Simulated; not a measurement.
# Pb2O7F2N2, r2SCAN: a self-consistent calculation at fixed positions

Program: an electronic-structure code (development build), plane waves with its own PAW datasets. The cell is a crystal's, with a point defect. It was generated, and needn't be a real material.

## Input

Lengths are in Å, energies in eV and positions fractional. Keys for the starting density, mixing and convergence are left out.

```yaml
crystal:
  lattice:
    - [-5.107322, 0.00625, 0.016269]
    - [-0.015444, 0.03721, 4.884468]
    - [-0.016823, 7.498333, 2.499311]
  atoms:
    - { symbol: Pb, position: [0.007009, 0.118439, 0.755801] }
    - { symbol: Pb, position: [0.000994, 0.8756, 0.239562] }
    - { symbol: O, position: [0.509004, 0.297338, 0.753707] }
    - { symbol: O, position: [0.501907, 0.055353, 0.225647] }
    - { symbol: O, position: [0.279989, 0.676037, 0.632645] }
    - { symbol: O, position: [0.713373, 0.308685, 0.380739] }
    - { symbol: O, position: [0.703459, 0.667461, 0.621066] }
    - { symbol: F, position: [0.29322, 0.297683, 0.378443] }
    - { symbol: "N", position: [0.486591, 0.548609, 0.678049] }
    - { symbol: "N", position: [0.499906, 0.210835, 0.324491] }
    - { symbol: O, position: [0.751562, 0.754445, 0.993126] }
    - { symbol: F, position: [0.26433, 0.767691, 0.003675] }
    - { symbol: O, position: [0.99056, 0.292261, 0.997543] }
kpoints:
  mp_grid: { grid: [4, 4, 3], shift: [0.0, 0.5, 0.5] }
magnetization:
  spin_polarized: false
scf:
  occupations: { method: fermi_dirac, width: 0.0109 }
  lower_state_search: "off"
hamiltonian:
  pseudopotentials: { kind: paw }
  xc: r2scan
basis:
  ecutwfc: 500
```

## Result

- Free energy: -30191.0234 eV per cell, -2322.3864 eV per atom (its zero depends on the PAW datasets)
- Energy extrapolated to zero smearing: -30191.0216 eV per cell
- Valence electrons: 94
- k-points at the start of the run: 24
- Spin: not polarised

Electrons near each atom are the smooth valence density's integral over a sphere (radii in Å: Pb 1.40, O 0.95, F 0.96, N 1.02). The spheres may overlap, only waves up to 11 Å⁻¹ are summed, and the values aren't ionic charges.

| Atom | Electrons |
|---|---|
| Pb 1 | 11.76 |
| Pb 2 | 11.79 |
| O 3 | 6.17 |
| O 4 | 5.90 |
| O 5 | 6.08 |
| O 6 | 5.76 |
| O 7 | 5.99 |
| F 8 | 6.96 |
| N 9 | 7.11 |
| N 10 | 6.48 |
| O 11 | 5.26 |
| F 12 | 6.61 |
| O 13 | 5.40 |

Long-wave Fourier components of the smooth valence density, as its integral over the cell times exp(-iG·r), in electrons:

| h k l | d, Å | Re | Im |
|---|---|---|---|
| 0 0 1 | 7.479 | -0.26 | 0.24 |
| 1 0 0 | 5.107 | 2.24 | -2.09 |
| 0 1 1 | 4.664 | 7.24 | -2.61 |
| 0 1 0 | 4.622 | 6.09 | -3.95 |
| 1 0 1 | 4.222 | 11.4 | -0.25 |
| 1 0 -1 | 4.213 | 11.9 | -0.45 |
| 0 0 2 | 3.740 | -15.1 | -0.75 |
| 0 1 2 | 3.516 | 8.18 | 14.9 |
| 0 1 -1 | 3.463 | 8.96 | 17.8 |
| 1 1 1 | 3.456 | 13.9 | 3.89 |
| 1 1 0 | 3.436 | 12.8 | 2.97 |
| 1 -1 -1 | 3.432 | 9.66 | -3.34 |
| 1 -1 0 | 3.418 | 11.1 | -4.79 |
| 1 0 2 | 3.021 | 0.88 | 0.47 |

This state isn't known to be the ground state.
